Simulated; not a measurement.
# HO6HoSr2, PBE: a self-consistent calculation at fixed positions

Program: an electronic-structure code (development build), plane waves with its own PAW datasets. The cell is a known structure type with other elements put in, then strained and with its atoms displaced. It was generated, and needn't be a real material.

## Input

Lengths are in Å, energies in eV and positions fractional. Keys for the starting density, mixing and convergence are left out.

```yaml
crystal:
  lattice:
    - [-0.174429, 3.977941, 4.175323]
    - [3.974289, -0.074398, 4.075292]
    - [3.934204, 3.837824, -0.034313]
  atoms:
    - { symbol: H, position: [0.967219, 0.034796, 0.964776] }
    - { symbol: O, position: [0.759066, 0.244586, 0.20107] }
    - { symbol: O, position: [0.25136, 0.732847, 0.280412] }
    - { symbol: O, position: [0.243765, 0.721569, 0.785885] }
    - { symbol: O, position: [0.762954, 0.23947, 0.771772] }
    - { symbol: O, position: [0.21877, 0.223327, 0.814162] }
    - { symbol: O, position: [0.718651, 0.764982, 0.233284] }
    - { symbol: Ho, position: [0.510793, 0.520592, 0.512312] }
    - { symbol: Sr, position: [0.24938, 0.20566, 0.296861] }
    - { symbol: Sr, position: [0.775849, 0.725635, 0.705017] }
kpoints:
  mp_grid: { grid: [4, 4, 4], shift: [0.0, 0.0, 0.0] }
magnetization:
  spin_polarized: false
scf:
  occupations: { method: fermi_dirac }
  lower_state_search: "off"
hamiltonian:
  pseudopotentials: { kind: paw }
  xc: pbe
basis:
  ecutwfc: 420
```

## Result

- Free energy: -21824.7071 eV per cell, -2182.4707 eV per atom (its zero depends on the PAW datasets)
- Energy extrapolated to zero smearing: -21824.4140 eV per cell
- Valence electrons: 78
- k-points at the start of the run: 36
- Spin: not polarised

Electrons near each atom are the smooth valence density's integral over a sphere (radii in Å: H 0.66, O 0.95, Ho 1.40, Sr 1.40). The spheres may overlap, only waves up to 11 Å⁻¹ are summed, and the values aren't ionic charges.

| Atom | Electrons |
|---|---|
| H 1 | 0.36 |
| O 2 | 5.41 |
| O 3 | 5.54 |
| O 4 | 5.57 |
| O 5 | 5.55 |
| O 6 | 5.41 |
| O 7 | 5.62 |
| Ho 8 | 20.12 |
| Sr 9 | 8.00 |
| Sr 10 | 8.01 |

Long-wave Fourier components of the smooth valence density, as its integral over the cell times exp(-iG·r), in electrons:

| h k l | d, Å | Re | Im |
|---|---|---|---|
| 1 0 0 | 4.826 | -14.4 | 1.15 |
| 0 1 0 | 4.674 | -14.9 | 2.21 |
| 0 0 1 | 4.603 | -14.8 | 1.23 |
| 1 1 1 | 4.554 | -13.1 | 5.02 |
| 1 1 0 | 4.140 | 14.7 | -5.85 |
| 0 1 1 | 4.035 | 14.9 | -9.26 |
| 1 0 1 | 3.941 | 14.2 | 1.90 |
| 1 0 -1 | 2.938 | 14.4 | -1.98 |
| 1 -1 0 | 2.898 | 13.3 | 1.92 |
| 2 1 1 | 2.876 | 13.2 | -3.65 |
| 1 2 1 | 2.845 | 12.2 | -5.60 |
| 0 1 -1 | 2.833 | 13.1 | -2.11 |
| 1 1 2 | 2.747 | 11.8 | -2.76 |
| 2 1 0 | 2.526 | -11.6 | 2.71 |

This state isn't known to be the ground state.
